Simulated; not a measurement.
# Mn2As2Zn, r2SCANh: a self-consistent calculation at fixed positions

Program: an electronic-structure code (development build), plane waves with its own PAW datasets. The cell is strained, with displaced atoms. It was generated, and needn't be a real material.

## Input

Lengths are in Å, energies in eV and positions fractional. Keys for the starting density, mixing and convergence are left out.

```yaml
crystal:
  lattice:
    - [3.953037, 0.02897, 0.037969]
    - [-1.95143, 3.454249, -0.038115]
    - [0.060876, -0.035417, 6.314778]
  atoms:
    - { symbol: Mn, position: [0.336324, 0.676464, 0.36906], spin: 4.5 }
    - { symbol: Mn, position: [0.670556, 0.33789, 0.629107], spin: 4.5 }
    - { symbol: As, position: [0.342902, 0.673883, 0.768823] }
    - { symbol: As, position: [0.669363, 0.336008, 0.230515] }
    - { symbol: Zn, position: [0.986102, 0.993194, 0.003284] }
kpoints:
  mp_grid: { grid: [3, 3, 2], shift: [0, 0, 0] }
magnetization:
  spin_polarized: true
scf:
  occupations: { method: fermi_dirac }
hamiltonian:
  pseudopotentials: { kind: paw }
  xc: r2scanh
basis:
  ecutwfc: 500
```

## Result

The hybrid ran on the mesh above. Its free energy and density were then corrected to a 5×5×3 mesh, by adding the change that an r2SCAN run showed between the two meshes.

- Free energy: -20861.3572 eV per cell, -4172.2714 eV per atom (its zero depends on the PAW datasets)
- Valence electrons: 72
- k-points at the start of the run: 10
- Spin: collinear
- Total spin moment of the cell: about 0.0 μB

Electrons near each atom are the smooth valence density's integral over a sphere (radii in Å: Mn 1.40, As 1.40, Zn 1.40). The spheres may overlap, only waves up to 11 Å⁻¹ are summed, and the values aren't ionic charges. The spin moments are the program's own, from other spheres that don't overlap.

| Atom | Electrons | Spin moment, μB |
|---|---|---|
| Mn 1 | 14.34 | -3.98 |
| Mn 2 | 14.33 | 3.96 |
| As 3 | 14.46 | 0.01 |
| As 4 | 14.49 | -0.02 |
| Zn 5 | 11.05 | 0.01 |

Long-wave Fourier components of the smooth valence density, as its integral over the cell times exp(-iG·r), in electrons:

| h k l | d, Å | Re | Im |
|---|---|---|---|
| 0 0 1 | 6.314 | -4.47 | -0.32 |
| 0 1 0 | 3.468 | -12.6 | 1.22 |
| 1 0 0 | 3.456 | -13.6 | 1.48 |
| 1 -1 0 | 3.412 | -13.3 | 0.21 |
| 0 0 2 | 3.157 | -13.0 | -0.46 |
| 0 1 -1 | 3.054 | 18.7 | 0.31 |
| 1 0 1 | 3.046 | 18.5 | 0.08 |
| 1 -1 1 | 3.030 | 9.97 | 0.91 |
| 0 1 1 | 3.025 | 9.71 | -0.05 |
| 1 0 -1 | 3.017 | 10.0 | 1.12 |
| 1 -1 -1 | 2.974 | 19.0 | 0.29 |
| 0 1 -2 | 2.348 | 34.2 | -0.67 |
| 1 0 2 | 2.344 | 34.5 | -0.22 |
| 1 -1 2 | 2.344 | -2.51 | -0.49 |

This state isn't known to be the ground state.
